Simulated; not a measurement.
# ScF6In2K, BLYP: a self-consistent calculation at fixed positions

Program: an electronic-structure code (development build), plane waves with its own PAW datasets. The cell is a known structure type with other elements put in, at an estimated volume. It was generated, and needn't be a real material.

## Input

Lengths are in Å, energies in eV and positions fractional. Keys for the starting density, mixing and convergence are left out.

```yaml
crystal:
  lattice:
    - [0.0, 4.192408, 4.192408]
    - [4.192408, 0.0, 4.192408]
    - [4.192408, 4.192408, 0.0]
  atoms:
    - { symbol: Sc, position: [0.0, 0.0, 0.0] }
    - { symbol: F, position: [0.78, 0.22, 0.22] }
    - { symbol: F, position: [0.22, 0.78, 0.22] }
    - { symbol: F, position: [0.22, 0.78, 0.78] }
    - { symbol: F, position: [0.78, 0.22, 0.78] }
    - { symbol: F, position: [0.22, 0.22, 0.78] }
    - { symbol: F, position: [0.78, 0.78, 0.22] }
    - { symbol: In, position: [0.25, 0.25, 0.25] }
    - { symbol: In, position: [0.75, 0.75, 0.75] }
    - { symbol: K, position: [0.5, 0.5, 0.5] }
kpoints:
  mp_grid: { grid: [4, 4, 4], shift: [0.0, 0.0, 0.0] }
magnetization:
  spin_polarized: false
scf:
  occupations: { method: cold, width: 0.2425 }
  lower_state_search: "off"
hamiltonian:
  pseudopotentials: { kind: paw }
  xc: blyp
basis:
  ecutwfc: 420
```

## Result

- Free energy: -19786.9781 eV per cell, -1978.6978 eV per atom (its zero depends on the PAW datasets)
- Energy extrapolated to zero smearing: -19786.9781 eV per cell
- Valence electrons: 88
- k-points at the start of the run: 8
- Spin: not polarised

Electrons near each atom are the smooth valence density's integral over a sphere (radii in Å: Sc 1.40, F 0.96, In 1.40, K 1.40). The spheres may overlap, only waves up to 11 Å⁻¹ are summed, and the values aren't ionic charges.

| Atom | Electrons |
|---|---|
| Sc 1 | 11.98 |
| F 2 | 6.79 |
| F 3 | 6.79 |
| F 4 | 6.79 |
| F 5 | 6.79 |
| F 6 | 6.79 |
| F 7 | 6.79 |
| In 8 | 11.23 |
| In 9 | 11.23 |
| K 10 | 8.10 |

Long-wave Fourier components of the smooth valence density, as its integral over the cell times exp(-iG·r), in electrons:

| h k l | d, Å | Re | Im |
|---|---|---|---|
| 0 0 1 | 4.841 | 8.76 | 0.00 |
| 0 1 0 | 4.841 | 8.76 | 0.00 |
| 1 0 0 | 4.841 | 8.76 | 0.00 |
| 1 1 1 | 4.841 | 8.76 | 0.00 |
| 0 1 1 | 4.192 | 8.93 | 0.00 |
| 1 0 1 | 4.192 | 8.93 | 0.00 |
| 1 1 0 | 4.192 | 8.93 | 0.00 |
| 0 1 -1 | 2.965 | 16.9 | 0.00 |
| 1 0 -1 | 2.965 | 16.9 | 0.00 |
| 1 1 2 | 2.965 | 16.9 | 0.00 |
| 1 2 1 | 2.965 | 16.9 | 0.00 |
| 1 -1 0 | 2.965 | 16.9 | 0.00 |
| 2 1 1 | 2.965 | 16.9 | 0.00 |
| 0 1 2 | 2.528 | -0.41 | 0.00 |

This state isn't known to be the ground state.
